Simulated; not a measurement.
# NiBr3Cs, PBE +U: a self-consistent calculation at fixed positions

Program: an electronic-structure code (development build), plane waves with its own PAW datasets. The cell is a known structure type with other elements put in, at an estimated volume. It was generated, and needn't be a real material.

## Input

Lengths are in Å, energies in eV and positions fractional. Keys for the starting density, mixing and convergence are left out.

```yaml
crystal:
  lattice:
    - [5.12194368, 0.0, 0.0]
    - [0.0, 5.12194368, 0.0]
    - [0.0, 0.0, 5.12194368]
  atoms:
    - { symbol: Ni, position: [0.0, 0.0, 0.0], spin: 2.0 }
    - { symbol: Br, position: [0.5, 0.0, 0.0] }
    - { symbol: Br, position: [0.0, 0.5, 0.0] }
    - { symbol: Br, position: [0.0, 0.0, 0.5] }
    - { symbol: Cs, position: [0.5, 0.5, 0.5] }
kpoints:
  mp_grid: { grid: [4, 4, 4], shift: [0.0, 0.0, 0.0] }
magnetization:
  spin_polarized: true
scf:
  occupations: { method: gaussian, width: 0.097 }
hamiltonian:
  pseudopotentials: { kind: paw }
  xc: pbe
  hubbard:
    projectors: all-electron-ortho-atomic
    sites: [{ species: Ni, l: d, u_eff: 4.99 }]
basis:
  ecutwfc: 420
```

## Result

- Free energy: -19863.0470 eV per cell, -3972.6094 eV per atom (its zero depends on the PAW datasets)
- Energy extrapolated to zero smearing: -19863.0470 eV per cell
- Valence electrons: 48
- k-points at the start of the run: 10
- Spin: collinear
- Total spin moment of the cell: about 2.0 μB

Electrons near each atom are the smooth valence density's integral over a sphere (radii in Å: Ni 1.38, Br 1.40, Cs 1.40). The spheres may overlap, only waves up to 11 Å⁻¹ are summed, and the values aren't ionic charges. The spin moments are the program's own, from other spheres that don't overlap.

| Atom | Electrons | Spin moment, μB |
|---|---|---|
| Ni 1 | 17.05 | 1.68 |
| Br 2 | 6.16 | 0.07 |
| Br 3 | 6.16 | 0.07 |
| Br 4 | 6.16 | 0.07 |
| Cs 5 | 6.73 | 0.00 |

Eigenvalues of the Hubbard occupation matrices (spin up; spin down):

- Ni 1 3d: 1.00 1.00 1.00 1.00 1.00; 0.18 0.18 1.00 1.00 1.00

Long-wave Fourier components of the smooth valence density, as the integral over the cell of the density times exp(-iG·r), in electrons:

| h k l | d, Å | Re | Im |
|---|---|---|---|
| 0 0 1 | 5.122 | 15.2 | 0.00 |
| 0 1 0 | 5.122 | 15.2 | 0.00 |
| 1 0 0 | 5.122 | 15.2 | 0.00 |
| 0 1 1 | 3.622 | 14.7 | 0.00 |
| 0 1 -1 | 3.622 | 14.7 | 0.00 |
| 1 0 1 | 3.622 | 14.7 | 0.00 |
| 1 0 -1 | 3.622 | 14.7 | 0.00 |
| 1 1 0 | 3.622 | 14.7 | 0.00 |
| 1 -1 0 | 3.622 | 14.7 | 0.00 |
| 1 1 1 | 2.957 | 2.02 | 0.00 |
| 1 1 -1 | 2.957 | 2.02 | 0.00 |
| 1 -1 1 | 2.957 | 2.02 | 0.00 |
| 1 -1 -1 | 2.957 | 2.02 | 0.00 |
| 0 0 2 | 2.561 | 20.4 | 0.00 |

This state isn't known to be the ground state.
